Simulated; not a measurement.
# I2O4Sr2Bi2, r2SCAN: a self-consistent calculation at fixed positions

Program: an electronic-structure code (development build), plane waves with its own PAW datasets. The cell is a slab in vacuum. It was generated, and needn't be a real material.

## Input

Lengths are in Å, energies in eV and positions fractional. Keys for the starting density, mixing and convergence are left out.

```yaml
crystal:
  lattice:
    - [5.896752, 0.0, 0.0]
    - [-2.963945, 6.78793, 0.0]
    - [0.0, 0.0, 12.939656]
  atoms:
    - { symbol: I, position: [0.311569, 0.527617, 0.313925] }
    - { symbol: I, position: [0.711271, 0.492656, 0.060811] }
    - { symbol: O, position: [0.276761, 0.004241, 0.394159] }
    - { symbol: O, position: [0.785193, 0.99651, 0.145216] }
    - { symbol: O, position: [0.736664, 0.991085, 0.367989] }
    - { symbol: O, position: [0.264697, 0.013757, 0.169812] }
    - { symbol: Sr, position: [0.619051, 0.240504, 0.254882] }
    - { symbol: Sr, position: [0.354923, 0.80906, 0.068405] }
    - { symbol: Bi, position: [0.988396, 0.881311, 0.277733] }
    - { symbol: Bi, position: [0.107851, 0.131923, 0.054565] }
kpoints:
  mp_grid: { grid: [4, 3, 1], shift: [0.5, 0.0, 0.0] }
magnetization:
  spin_polarized: false
scf:
  occupations: { method: gaussian, width: 0.1481 }
  lower_state_search: "off"
hamiltonian:
  pseudopotentials: { kind: paw }
  xc: r2scan
basis:
  ecutwfc: 500
```

## Result

- Free energy: -49262.7796 eV per cell, -4926.2780 eV per atom (its zero depends on the PAW datasets)
- Energy extrapolated to zero smearing: -49262.7321 eV per cell
- Valence electrons: 108
- k-points at the start of the run: 6
- Spin: not polarised

Electrons near each atom are the smooth valence density's integral over a sphere (radii in Å: I 1.40, O 0.95, Sr 1.40, Bi 1.40). The spheres may overlap, only waves up to 11 Å⁻¹ are summed, and the values aren't ionic charges.

| Atom | Electrons |
|---|---|
| I 1 | 15.06 |
| I 2 | 15.15 |
| O 3 | 5.41 |
| O 4 | 5.63 |
| O 5 | 5.39 |
| O 6 | 5.83 |
| Sr 7 | 8.03 |
| Sr 8 | 8.06 |
| Bi 9 | 12.81 |
| Bi 10 | 12.88 |

Long-wave Fourier components of the smooth valence density, as its integral over the cell times exp(-iG·r), in electrons:

| h k l | d, Å | Re | Im |
|---|---|---|---|
| 0 0 1 | 12.940 | 25.5 | -71.6 |
| 0 1 0 | 6.788 | 14.5 | 0.31 |
| 0 0 2 | 6.470 | -7.94 | -8.17 |
| 0 1 1 | 6.011 | 0.84 | -16.9 |
| 0 1 -1 | 6.011 | -3.89 | 6.50 |
| 1 -1 0 | 5.413 | 14.9 | -8.74 |
| 1 0 0 | 5.404 | 1.56 | -6.71 |
| 1 -1 1 | 4.994 | 3.41 | -20.8 |
| 1 -1 -1 | 4.994 | 8.88 | -3.42 |
| 1 0 1 | 4.987 | -2.52 | 6.18 |
| 1 0 -1 | 4.987 | 9.01 | 7.34 |
| 0 1 2 | 4.683 | -9.36 | -7.56 |
| 0 1 -2 | 4.683 | 0.60 | -1.26 |
| 0 0 3 | 4.313 | 26.5 | -16.8 |

This state isn't known to be the ground state.
